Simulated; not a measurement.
# Sb4Na4Ti4O2, PBE: a self-consistent calculation at fixed positions

Program: an electronic-structure code (development build), plane waves with its own PAW datasets. The cell is disordered. It was generated, and needn't be a real material.

## Input

Lengths are in Å, energies in eV and positions fractional. Keys for the starting density, mixing and convergence are left out.

```yaml
crystal:
  lattice:
    - [8.382651, 0.608551, -0.64352]
    - [0.083411, 6.344364, 0.798691]
    - [0.078669, -0.184899, 6.079248]
  atoms:
    - { symbol: Sb, position: [0.674007, 0.788036, 0.6183] }
    - { symbol: Sb, position: [0.802184, 0.382139, 0.962972] }
    - { symbol: Sb, position: [0.804319, 0.730313, 0.220964] }
    - { symbol: Sb, position: [0.480555, 0.245846, 0.753943] }
    - { symbol: Na, position: [0.07604, 0.942181, 0.415787] }
    - { symbol: Na, position: [0.419423, 0.002772, 0.278615] }
    - { symbol: Na, position: [0.401832, 0.518817, 0.286695] }
    - { symbol: Na, position: [0.355948, 0.691982, 0.74767] }
    - { symbol: Ti, position: [0.171747, 0.114281, 0.867056] }
    - { symbol: Ti, position: [0.768722, 0.239492, 0.51804] }
    - { symbol: Ti, position: [0.006589, 0.708836, 0.857178] }
    - { symbol: Ti, position: [0.078982, 0.446969, 0.47452] }
    - { symbol: O, position: [0.926944, 0.047175, 0.051778] }
    - { symbol: O, position: [0.581702, 0.269745, 0.115025] }
kpoints:
  mp_grid: { grid: [2, 3, 3], shift: [0.0, 0.5, 0.5] }
magnetization:
  spin_polarized: false
scf:
  occupations: { method: fermi_dirac }
  lower_state_search: "off"
hamiltonian:
  pseudopotentials: { kind: paw }
  xc: pbe
basis:
  ecutwfc: 420
```

## Result

- Free energy: -43010.7807 eV per cell, -3072.1986 eV per atom (its zero depends on the PAW datasets)
- Energy extrapolated to zero smearing: -43010.5228 eV per cell
- Valence electrons: 156
- k-points at the start of the run: 10
- Spin: not polarised

Electrons near each atom are the smooth valence density's integral over a sphere (radii in Å: Sb 1.40, Na 1.40, Ti 1.40, O 0.95). The spheres may overlap, only waves up to 11 Å⁻¹ are summed, and the values aren't ionic charges.

| Atom | Electrons |
|---|---|
| Sb 1 | 13.13 |
| Sb 2 | 13.04 |
| Sb 3 | 13.13 |
| Sb 4 | 13.08 |
| Na 5 | 8.43 |
| Na 6 | 8.31 |
| Na 7 | 8.30 |
| Na 8 | 8.40 |
| Ti 9 | 10.50 |
| Ti 10 | 10.51 |
| Ti 11 | 10.58 |
| Ti 12 | 10.53 |
| O 13 | 5.48 |
| O 14 | 5.51 |

Long-wave Fourier components of the smooth valence density, as its integral over the cell times exp(-iG·r), in electrons:

| h k l | d, Å | Re | Im |
|---|---|---|---|
| 1 0 0 | 8.383 | 4.50 | 17.9 |
| 0 1 0 | 6.345 | -2.25 | -2.72 |
| 0 0 1 | 6.039 | -2.42 | 9.95 |
| 1 1 0 | 5.271 | -1.12 | 4.04 |
| 1 0 -1 | 5.080 | -0.83 | 6.24 |
| 1 -1 0 | 4.871 | 2.65 | -18.0 |
| 1 0 1 | 4.738 | 11.7 | 0.73 |
| 0 1 1 | 4.611 | 5.53 | -9.56 |
| 2 0 0 | 4.191 | 2.10 | 7.83 |
| 0 1 -1 | 4.170 | -6.35 | -6.74 |
| 1 1 1 | 4.046 | 8.06 | -1.94 |
| 1 -1 -1 | 4.034 | 0.48 | -16.4 |
| 1 1 -1 | 3.900 | 7.15 | -5.56 |
| 2 1 0 | 3.637 | 0.00 | -14.1 |

This state isn't known to be the ground state.
